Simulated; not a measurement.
# Pt6Y2, r2SCAN: a self-consistent calculation at fixed positions

Program: an electronic-structure code (development build), plane waves with its own PAW datasets. The cell is a known structure type with other elements put in, at an estimated volume, with no exact symmetry. It was generated, and needn't be a real material.

## Input

Lengths are in Å, energies in eV and positions fractional. Keys for the starting density, mixing and convergence are left out.

```yaml
crystal:
  lattice:
    - [3.07055884, 4.93756052, 0.00059838]
    - [3.11757592, -4.96804503, -0.11665965]
    - [0.079697, -0.05220741, -4.19012624]
  atoms:
    - { symbol: Pt, position: [0.831721, 0.183952, 0.772351] }
    - { symbol: Pt, position: [0.150635, 0.805176, 0.292619] }
    - { symbol: "Y", position: [0.333676, 0.610583, 0.766998] }
    - { symbol: "Y", position: [0.6258, 0.358262, 0.227412] }
    - { symbol: Pt, position: [0.295053, 0.134419, 0.769117] }
    - { symbol: Pt, position: [0.68022, 0.8753, 0.226533] }
    - { symbol: Pt, position: [0.129183, 0.313945, 0.247854] }
    - { symbol: Pt, position: [0.878472, 0.693017, 0.745069] }
kpoints:
  mp_grid: { grid: [4, 4, 4], shift: [0.5, 0.0, 0.0] }
magnetization:
  spin_polarized: false
scf:
  occupations: { method: cold, width: 0.0352 }
  lower_state_search: "off"
hamiltonian:
  pseudopotentials: { kind: paw }
  xc: r2scan
basis:
  ecutwfc: 500
```

## Result

- Free energy: -82944.7143 eV per cell, -10368.0893 eV per atom (its zero depends on the PAW datasets)
- Energy extrapolated to zero smearing: -82944.7141 eV per cell
- Valence electrons: 130
- k-points at the start of the run: 32
- Spin: not polarised

Electrons near each atom are the smooth valence density's integral over a sphere (radii in Å: Pt 1.40, Y 1.40). The spheres may overlap, only waves up to 11 Å⁻¹ are summed, and the values aren't ionic charges.

| Atom | Electrons |
|---|---|
| Pt 1 | 17.34 |
| Pt 2 | 17.35 |
| Y 3 | 9.37 |
| Y 4 | 9.27 |
| Pt 5 | 17.31 |
| Pt 6 | 17.25 |
| Pt 7 | 17.41 |
| Pt 8 | 17.40 |

Long-wave Fourier components of the smooth valence density, as its integral over the cell times exp(-iG·r), in electrons:

| h k l | d, Å | Re | Im |
|---|---|---|---|
| 0 1 0 | 5.267 | 9.07 | -1.15 |
| 1 0 0 | 5.225 | 16.8 | -1.73 |
| 1 -1 0 | 4.952 | 5.11 | 0.96 |
| 0 0 1 | 4.187 | 3.54 | 0.44 |
| 0 1 1 | 3.352 | 9.26 | -5.13 |
| 1 0 1 | 3.298 | -8.42 | 6.23 |
| 1 0 -1 | 3.237 | 2.04 | 1.54 |
| 1 -1 -1 | 3.236 | -10.4 | 3.26 |
| 0 1 -1 | 3.208 | -7.42 | -4.91 |
| 1 -1 1 | 3.160 | 13.9 | 5.75 |
| 1 1 0 | 3.092 | -8.82 | 4.42 |
| 1 -2 0 | 2.923 | -13.5 | 2.11 |
| 2 -1 0 | 2.901 | -13.2 | -4.65 |
| 0 2 0 | 2.634 | -28.8 | -0.28 |

This state isn't known to be the ground state.
